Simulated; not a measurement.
# Na4HgS2, PBE: a self-consistent calculation at fixed positions

Program: an electronic-structure code (development build), plane waves with its own PAW datasets. The cell is a known structure type with other elements put in, at an estimated volume. It was generated, and needn't be a real material.

## Input

Lengths are in Å, energies in eV and positions fractional. Keys for the starting density, mixing and convergence are left out.

```yaml
crystal:
  lattice:
    - [5.059042, 0.0, 0.0]
    - [-2.529521, 4.381264, 0.0]
    - [0.0, -2.920839, 8.568783]
  atoms:
    - { symbol: Na, position: [0.2075, 0.415, 0.6225] }
    - { symbol: Na, position: [0.7925, 0.585, 0.3775] }
    - { symbol: Hg, position: [0.0, 0.0, 0.0] }
    - { symbol: S, position: [0.0933, 0.1866, 0.2799] }
    - { symbol: S, position: [0.9067, 0.8134, 0.7201] }
    - { symbol: Na, position: [0.4019, 0.8038, 0.2057] }
    - { symbol: Na, position: [0.5981, 0.1962, 0.7943] }
kpoints:
  mp_grid: { grid: [4, 4, 2], shift: [0.0, 0.5, 0.5] }
magnetization:
  spin_polarized: false
scf:
  occupations: { method: fermi_dirac, width: 0.0251 }
  lower_state_search: "off"
hamiltonian:
  pseudopotentials: { kind: paw }
  xc: pbe
basis:
  ecutwfc: 420
```

## Result

- Free energy: -21566.9155 eV per cell, -3080.9879 eV per atom (its zero depends on the PAW datasets)
- Energy extrapolated to zero smearing: -21566.9119 eV per cell
- Valence electrons: 68
- k-points at the start of the run: 10
- Spin: not polarised

Electrons near each atom are the smooth valence density's integral over a sphere (radii in Å: Na 1.40, Hg 1.40, S 1.32). The spheres may overlap, only waves up to 11 Å⁻¹ are summed, and the values aren't ionic charges.

| Atom | Electrons |
|---|---|
| Na 1 | 8.22 |
| Na 2 | 8.22 |
| Hg 3 | 18.67 |
| S 4 | 5.30 |
| S 5 | 5.30 |
| Na 6 | 8.22 |
| Na 7 | 8.22 |

Long-wave Fourier components of the smooth valence density, as its integral over the cell times exp(-iG·r), in electrons:

| h k l | d, Å | Re | Im |
|---|---|---|---|
| 0 0 1 | 8.569 | 9.19 | 0.00 |
| 0 1 -1 | 4.319 | 14.3 | 0.00 |
| 1 0 0 | 4.319 | 14.3 | 0.00 |
| 1 -1 0 | 4.319 | 14.3 | 0.00 |
| 0 0 2 | 4.284 | -4.11 | 0.00 |
| 0 1 0 | 4.147 | 10.6 | 0.00 |
| 1 0 -1 | 4.147 | 10.6 | 0.00 |
| 1 -1 1 | 4.147 | 10.6 | 0.00 |
| 0 1 -2 | 3.620 | 5.03 | 0.00 |
| 1 0 1 | 3.620 | 5.03 | 0.00 |
| 1 -1 -1 | 3.620 | 5.03 | 0.00 |
| 0 1 1 | 3.335 | 34.5 | 0.00 |
| 1 0 -2 | 3.335 | 34.5 | 0.00 |
| 1 -1 2 | 3.335 | 34.5 | 0.00 |

This state isn't known to be the ground state.
